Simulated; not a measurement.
# Ge6Fe6Mg, a composed functional: a self-consistent calculation at fixed positions

Program: an electronic-structure code (development build), plane waves with its own PAW datasets. The cell is a crystal's, with a point defect. It was generated, and needn't be a real material.

## Input

Lengths are in Å, energies in eV and positions fractional. Keys for the starting density, mixing and convergence are left out.

```yaml
crystal:
  lattice:
    - [2.584669, 4.513252, -0.00734]
    - [-2.576891, 4.508761, -0.024927]
    - [0.027923, -0.029578, 8.244491]
  atoms:
    - { symbol: Ge, position: [0.494668, 0.47525, 0.250546] }
    - { symbol: Fe, position: [0.459364, 0.075162, 0.252631] }
    - { symbol: Fe, position: [0.987944, 0.533619, 0.264254] }
    - { symbol: Fe, position: [0.019658, 0.46037, 0.720278] }
    - { symbol: Fe, position: [0.469143, 0.026086, 0.759896] }
    - { symbol: Fe, position: [0.519731, 0.423508, 0.790745] }
    - { symbol: Ge, position: [0.32097, 0.230606, 0.99057] }
    - { symbol: Ge, position: [0.666856, 0.640749, 0.964943] }
    - { symbol: Mg, position: [0.007152, 0.926855, 0.020972] }
    - { symbol: Ge, position: [0.943601, 0.150564, 0.362395] }
    - { symbol: Fe, position: [0.960772, 0.058751, 0.664774] }
    - { symbol: Ge, position: [0.357396, 0.356722, 0.491332] }
    - { symbol: Ge, position: [0.680635, 0.611004, 0.490677] }
kpoints:
  mp_grid: { grid: [4, 4, 3], shift: [0.5, 0.0, 0.5] }
magnetization:
  spin_polarized: false
scf:
  occupations: { method: fermi_dirac }
  lower_state_search: "off"
hamiltonian:
  pseudopotentials: { kind: paw }
  xc: { exchange: { slater: 0.2, rpbe: 0.8 }, correlation: lyp }
basis:
  ecutwfc: 420
```

## Result

- Free energy: -54373.1559 eV per cell, -4182.5505 eV per atom (its zero depends on the PAW datasets)
- Energy extrapolated to zero smearing: -54372.8187 eV per cell
- Valence electrons: 190
- k-points at the start of the run: 24
- Spin: not polarised

Electrons near each atom are the smooth valence density's integral over a sphere (radii in Å: Ge 1.40, Fe 1.40, Mg 1.40). The spheres may overlap, only waves up to 11 Å⁻¹ are summed, and the values aren't ionic charges.

| Atom | Electrons |
|---|---|
| Ge 1 | 13.58 |
| Fe 2 | 16.14 |
| Fe 3 | 16.03 |
| Fe 4 | 15.98 |
| Fe 5 | 16.20 |
| Fe 6 | 16.11 |
| Ge 7 | 13.45 |
| Ge 8 | 13.20 |
| Mg 9 | 8.85 |
| Ge 10 | 13.36 |
| Fe 11 | 15.58 |
| Ge 12 | 13.31 |
| Ge 13 | 13.28 |

Long-wave Fourier components of the smooth valence density, as the integral over the cell of the density times exp(-iG·r), in electrons:

| h k l | d, Å | Re | Im |
|---|---|---|---|
| 0 0 1 | 8.244 | -7.02 | 5.36 |
| 1 1 0 | 4.511 | -19.9 | -2.20 |
| 1 0 0 | 4.484 | -15.1 | 2.58 |
| 0 1 0 | 4.477 | -19.6 | -31.9 |
| 0 0 2 | 4.122 | -31.4 | 12.4 |
| 1 1 -1 | 3.969 | -11.7 | -0.40 |
| 0 1 -1 | 3.950 | 5.02 | 4.16 |
| 1 1 1 | 3.945 | -4.93 | 5.51 |
| 1 0 1 | 3.943 | -12.9 | -6.73 |
| 1 0 -1 | 3.935 | -10.0 | -5.16 |
| 0 1 1 | 3.919 | 10.2 | 14.7 |
| 1 1 -2 | 3.054 | 2.68 | -7.42 |
| 0 1 -2 | 3.047 | -3.82 | 26.7 |
| 1 0 2 | 3.038 | -3.27 | -13.4 |

This state isn't known to be the ground state. Spin polarisation was switched off, and a magnetic state may lie much lower.
